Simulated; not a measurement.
# V2C2, a composed functional: a self-consistent calculation at fixed positions

Program: an electronic-structure code (development build), plane waves with its own PAW datasets. The cell is strained, with displaced atoms. It was generated, and needn't be a real material.

## Input

Lengths are in Å, energies in eV and positions fractional. Keys for the starting density, mixing and convergence are left out.

```yaml
crystal:
  lattice:
    - [-2.2319, -0.006825, 2.136968]
    - [2.082903, 0.098237, 1.98797]
    - [0.105061, 4.351542, 0.091412]
  atoms:
    - { symbol: V, position: [0.013539, 0.038309, 0.978749] }
    - { symbol: V, position: [0.44145, 0.560063, 0.602663] }
    - { symbol: C, position: [0.016297, 0.952723, 0.531466] }
    - { symbol: C, position: [0.483436, 0.525722, 0.998652] }
kpoints:
  mp_grid: { grid: [4, 5, 3], shift: [0, 0, 0] }
magnetization:
  spin_polarized: false
scf:
  occupations: { method: fermi_dirac }
hamiltonian:
  pseudopotentials: { kind: paw }
  xc:
    exchange: pbe
    correlation: pbe
    exx: { coeff: 0.106, omega: 0.302 }
basis:
  ecutwfc: 420
```

## Result

The hybrid ran on the mesh above. Its free energy and density were then corrected to a 6×6×4 mesh, by adding the change that a PBE run showed between the two meshes.

- Free energy: -6325.0196 eV per cell, -1581.2549 eV per atom (its zero depends on the PAW datasets)
- Valence electrons: 34
- k-points at the start of the run: 31
- Spin: not polarised

Electrons near each atom are the smooth valence density's integral over a sphere (radii in Å: V 1.40, C 1.06). The spheres may overlap, only waves up to 11 Å⁻¹ are summed, and the values aren't ionic charges.

| Atom | Electrons |
|---|---|
| V 1 | 13.01 |
| V 2 | 13.62 |
| C 3 | 4.06 |
| C 4 | 4.18 |

Long-wave Fourier components of the smooth valence density, as the integral over the cell of the density times exp(-iG·r), in electrons:

| h k l | d, Å | Re | Im |
|---|---|---|---|
| 0 0 1 | 4.344 | 2.04 | 8.25 |
| 1 0 0 | 3.087 | 0.52 | -4.38 |
| 0 1 0 | 2.872 | 0.23 | 2.15 |
| 1 0 -1 | 2.519 | 6.94 | 4.22 |
| 1 0 1 | 2.514 | 10.4 | -1.27 |
| 0 1 1 | 2.472 | 6.98 | -6.79 |
| 0 1 -1 | 2.326 | 9.50 | -1.21 |
| 0 0 2 | 2.172 | 10.4 | -4.83 |
| 1 -1 0 | 2.151 | 13.4 | 4.94 |
| 1 1 0 | 2.057 | 14.0 | -1.71 |
| 1 -1 -1 | 1.968 | 4.67 | -4.89 |
| 1 1 1 | 1.893 | 0.97 | 2.32 |
| 1 -1 1 | 1.890 | -0.01 | 2.05 |
| 1 1 -1 | 1.827 | 0.47 | -5.78 |

This state isn't known to be the ground state.
